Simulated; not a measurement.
# Ga4Ir4Ca4, PBE: a self-consistent calculation at fixed positions

Program: an electronic-structure code (development build), plane waves with its own PAW datasets. The cell is a known structure type with other elements put in, then strained and with its atoms displaced. It was generated, and needn't be a real material.

## Input

Lengths are in Å, energies in eV and positions fractional. Keys for the starting density, mixing and convergence are left out.

```yaml
crystal:
  lattice:
    - [7.146671, -0.022297, -0.009605]
    - [-0.013907, 4.505507, -0.000207]
    - [-0.010199, -0.000352, 7.607185]
  atoms:
    - { symbol: Ga, position: [0.172048, 0.260243, 0.100164] }
    - { symbol: Ga, position: [0.305496, 0.7408, 0.567603] }
    - { symbol: Ga, position: [0.692647, 0.243234, 0.403038] }
    - { symbol: Ga, position: [0.842047, 0.770611, 0.925029] }
    - { symbol: Ir, position: [0.296424, 0.239678, 0.3933] }
    - { symbol: Ir, position: [0.215631, 0.762607, 0.912444] }
    - { symbol: Ir, position: [0.795358, 0.217298, 0.104651] }
    - { symbol: Ir, position: [0.723759, 0.760973, 0.58239] }
    - { symbol: Ca, position: [0.994642, 0.248148, 0.696062] }
    - { symbol: Ca, position: [0.488572, 0.712031, 0.192906] }
    - { symbol: Ca, position: [0.524537, 0.247942, 0.801875] }
    - { symbol: Ca, position: [0.014137, 0.782432, 0.300362] }
kpoints:
  mp_grid: { grid: [3, 4, 3], shift: [0.5, 0.0, 0.0] }
magnetization:
  spin_polarized: false
scf:
  occupations: { method: fermi_dirac }
  lower_state_search: "off"
hamiltonian:
  pseudopotentials: { kind: paw }
  xc: pbe
basis:
  ecutwfc: 420
```

## Result

- Free energy: -70146.8353 eV per cell, -5845.5696 eV per atom (its zero depends on the PAW datasets)
- Energy extrapolated to zero smearing: -70146.7500 eV per cell
- Valence electrons: 160
- k-points at the start of the run: 19
- Spin: not polarised

Electrons near each atom are the smooth valence density's integral over a sphere (radii in Å: Ga 1.40, Ir 1.40, Ca 1.40). The spheres may overlap, only waves up to 11 Å⁻¹ are summed, and the values aren't ionic charges.

| Atom | Electrons |
|---|---|
| Ga 1 | 12.26 |
| Ga 2 | 12.05 |
| Ga 3 | 12.23 |
| Ga 4 | 12.14 |
| Ir 5 | 16.00 |
| Ir 6 | 15.89 |
| Ir 7 | 16.02 |
| Ir 8 | 15.89 |
| Ca 9 | 8.51 |
| Ca 10 | 8.57 |
| Ca 11 | 8.46 |
| Ca 12 | 8.63 |

Long-wave Fourier components of the smooth valence density, as its integral over the cell times exp(-iG·r), in electrons:

| h k l | d, Å | Re | Im |
|---|---|---|---|
| 0 0 1 | 7.607 | -0.28 | -6.93 |
| 1 0 0 | 7.146 | 4.67 | -0.18 |
| 1 0 -1 | 5.216 | 19.3 | -1.73 |
| 1 0 1 | 5.202 | 15.0 | -0.03 |
| 0 1 0 | 4.505 | 6.09 | -0.14 |
| 0 1 -1 | 3.877 | 24.2 | 0.33 |
| 0 1 1 | 3.876 | -21.6 | -0.20 |
| 1 -1 0 | 3.822 | 0.30 | 2.64 |
| 0 0 2 | 3.804 | 15.7 | 0.32 |
| 1 1 0 | 3.801 | 7.53 | 5.78 |
| 2 0 0 | 3.573 | -40.5 | 2.98 |
| 1 -1 -1 | 3.417 | -7.43 | 4.40 |
| 1 -1 1 | 3.413 | -2.16 | -1.12 |
| 1 1 -1 | 3.402 | 8.38 | 3.06 |

This state isn't known to be the ground state.
